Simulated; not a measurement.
# Cs2Cu2Cl6, PBE +U: a self-consistent calculation at fixed positions

Program: an electronic-structure code (development build), plane waves with its own PAW datasets. The cell is a known structure type with other elements put in, at an estimated volume. It was generated, and needn't be a real material.

## Input

Lengths are in Å, energies in eV and positions fractional. Keys for the starting density, mixing and convergence are left out.

```yaml
crystal:
  lattice:
    - [5.072591, 0.0, 5.072591]
    - [0.0, 5.072591, 0.0]
    - [5.072591, 0.0, -5.072591]
  atoms:
    - { symbol: Cs, position: [0.0, 0.0, 0.0], spin: 0.0 }
    - { symbol: Cs, position: [0.5, 0.0, 0.5], spin: 0.0 }
    - { symbol: Cu, position: [0.0, 0.5, 0.5], spin: 1.0 }
    - { symbol: Cu, position: [0.5, 0.5, 0.0], spin: -1.0 }
    - { symbol: Cl, position: [0.25, 0.5, 0.75], spin: 0.0 }
    - { symbol: Cl, position: [0.75, 0.5, 0.25], spin: 0.0 }
    - { symbol: Cl, position: [0.0, 0.0, 0.5], spin: 0.0 }
    - { symbol: Cl, position: [0.5, 0.0, 0.0], spin: 0.0 }
    - { symbol: Cl, position: [0.25, 0.5, 0.25], spin: 0.0 }
    - { symbol: Cl, position: [0.75, 0.5, 0.75], spin: 0.0 }
kpoints:
  mp_grid: { grid: [3, 4, 3], shift: [0.5, 0.5, 0.5] }
magnetization:
  spin_polarized: true
scf:
  occupations: { method: fermi_dirac, width: 0.0251 }
hamiltonian:
  pseudopotentials: { kind: paw }
  xc: pbe
  hubbard:
    projectors: atomic
    sites: [{ species: Cu, l: d, u_eff: 3.67 }]
    double_counting: amf
basis:
  ecutwfc: 420
```

## Result

- Free energy: -31079.8543 eV per cell, -3107.9854 eV per atom (its zero depends on the PAW datasets)
- Energy extrapolated to zero smearing: -31079.8512 eV per cell
- Valence electrons: 98
- k-points at the start of the run: 6
- Spin: collinear
- Total spin moment of the cell: about 0.0 μB

Electrons near each atom are the smooth valence density's integral over a sphere (radii in Å: Cs 1.40, Cu 1.40, Cl 1.28). The spheres may overlap, only waves up to 11 Å⁻¹ are summed, and the values aren't ionic charges. The spin moments are the program's own, from other spheres that don't overlap.

| Atom | Electrons | Spin moment, μB |
|---|---|---|
| Cs 1 | 6.71 | 0.00 |
| Cs 2 | 6.71 | 0.00 |
| Cu 3 | 18.07 | 0.21 |
| Cu 4 | 18.07 | -0.21 |
| Cl 5 | 6.18 | 0.00 |
| Cl 6 | 6.18 | 0.00 |
| Cl 7 | 6.18 | 0.06 |
| Cl 8 | 6.18 | -0.06 |
| Cl 9 | 6.18 | 0.00 |
| Cl 10 | 6.18 | 0.00 |

Long-wave Fourier components of the smooth valence density, as the integral over the cell of the density times exp(-iG·r), in electrons:

| h k l | d, Å | Re | Im |
|---|---|---|---|
| 0 1 0 | 5.073 | -33.1 | 0.00 |
| 1 0 1 | 5.073 | -33.1 | 0.00 |
| 1 0 -1 | 5.073 | -33.1 | 0.00 |
| 0 0 2 | 3.587 | 30.2 | 0.00 |
| 1 1 1 | 3.587 | 30.2 | 0.00 |
| 1 1 -1 | 3.587 | 30.2 | 0.00 |
| 1 -1 1 | 3.587 | 30.2 | 0.00 |
| 1 -1 -1 | 3.587 | 30.2 | 0.00 |
| 2 0 0 | 3.587 | 30.2 | 0.00 |
| 0 1 2 | 2.929 | -2.57 | 0.00 |
| 0 1 -2 | 2.929 | -2.57 | 0.00 |
| 2 1 0 | 2.929 | -2.57 | 0.00 |
| 2 -1 0 | 2.929 | -2.57 | 0.00 |
| 0 2 0 | 2.536 | 46.2 | 0.00 |

This state isn't known to be the ground state.
